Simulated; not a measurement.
# Li2S2Rb2, r2SCAN: a self-consistent calculation at fixed positions

Program: an electronic-structure code (development build), plane waves with its own PAW datasets. The cell matches entry 7223669 of the Crystallography Open Database, at 1.002 times its volume per atom.

## Input

Lengths are in Å, energies in eV and positions fractional. Keys for the starting density, mixing and convergence are left out.

```yaml
crystal:
  lattice:
    - [4.42665, 0.0, 0.0]
    - [0.0, 4.42665, 0.0]
    - [0.0, 0.0, 7.259346]
  atoms:
    - { symbol: Li, position: [0.0, 0.0, 0.0] }
    - { symbol: Li, position: [0.5, 0.5, 0.0] }
    - { symbol: S, position: [0.0, 0.5, 0.1798] }
    - { symbol: S, position: [0.5, 0.0, 0.8202] }
    - { symbol: Rb, position: [0.0, 0.5, 0.6576] }
    - { symbol: Rb, position: [0.5, 0.0, 0.3424] }
kpoints:
  mp_grid: { grid: [4, 4, 3], shift: [0.5, 0.5, 0.5] }
magnetization:
  spin_polarized: false
scf:
  occupations: { method: fermi_dirac }
  lower_state_search: "off"
hamiltonian:
  pseudopotentials: { kind: paw }
  xc: r2scan
basis:
  ecutwfc: 500
```

## Result

- Free energy: -8786.2304 eV per cell, -1464.3717 eV per atom (its zero depends on the PAW datasets)
- Energy extrapolated to zero smearing: -8786.2304 eV per cell
- Valence electrons: 36
- k-points at the start of the run: 6
- Spin: not polarised

Electrons near each atom are the smooth valence density's integral over a sphere (radii in Å: Li 1.40, S 1.32, Rb 1.40). The spheres may overlap, only waves up to 11 Å⁻¹ are summed, and the values aren't ionic charges.

| Atom | Electrons |
|---|---|
| Li 1 | 2.72 |
| Li 2 | 2.72 |
| S 3 | 5.34 |
| S 4 | 5.34 |
| Rb 5 | 7.49 |
| Rb 6 | 7.49 |

Long-wave Fourier components of the smooth valence density, as its integral over the cell times exp(-iG·r), in electrons:

| h k l | d, Å | Re | Im |
|---|---|---|---|
| 0 0 1 | 7.259 | 1.64 | 0.00 |
| 0 1 1 | 3.779 | 0.00 | -2.03 |
| 0 1 -1 | 3.779 | 0.00 | 2.03 |
| 1 0 1 | 3.779 | 0.00 | 2.03 |
| 1 0 -1 | 3.779 | 0.00 | -2.03 |
| 0 0 2 | 3.630 | -4.72 | 0.00 |
| 1 1 0 | 3.130 | -10.9 | 0.00 |
| 1 -1 0 | 3.130 | -10.9 | 0.00 |
| 1 1 1 | 2.874 | 5.91 | 0.00 |
| 1 1 -1 | 2.874 | 5.91 | 0.00 |
| 1 -1 1 | 2.874 | 5.91 | 0.00 |
| 1 -1 -1 | 2.874 | 5.91 | 0.00 |
| 0 1 2 | 2.807 | 0.00 | 10.6 |
| 0 1 -2 | 2.807 | 0.00 | -10.6 |

This state isn't known to be the ground state.
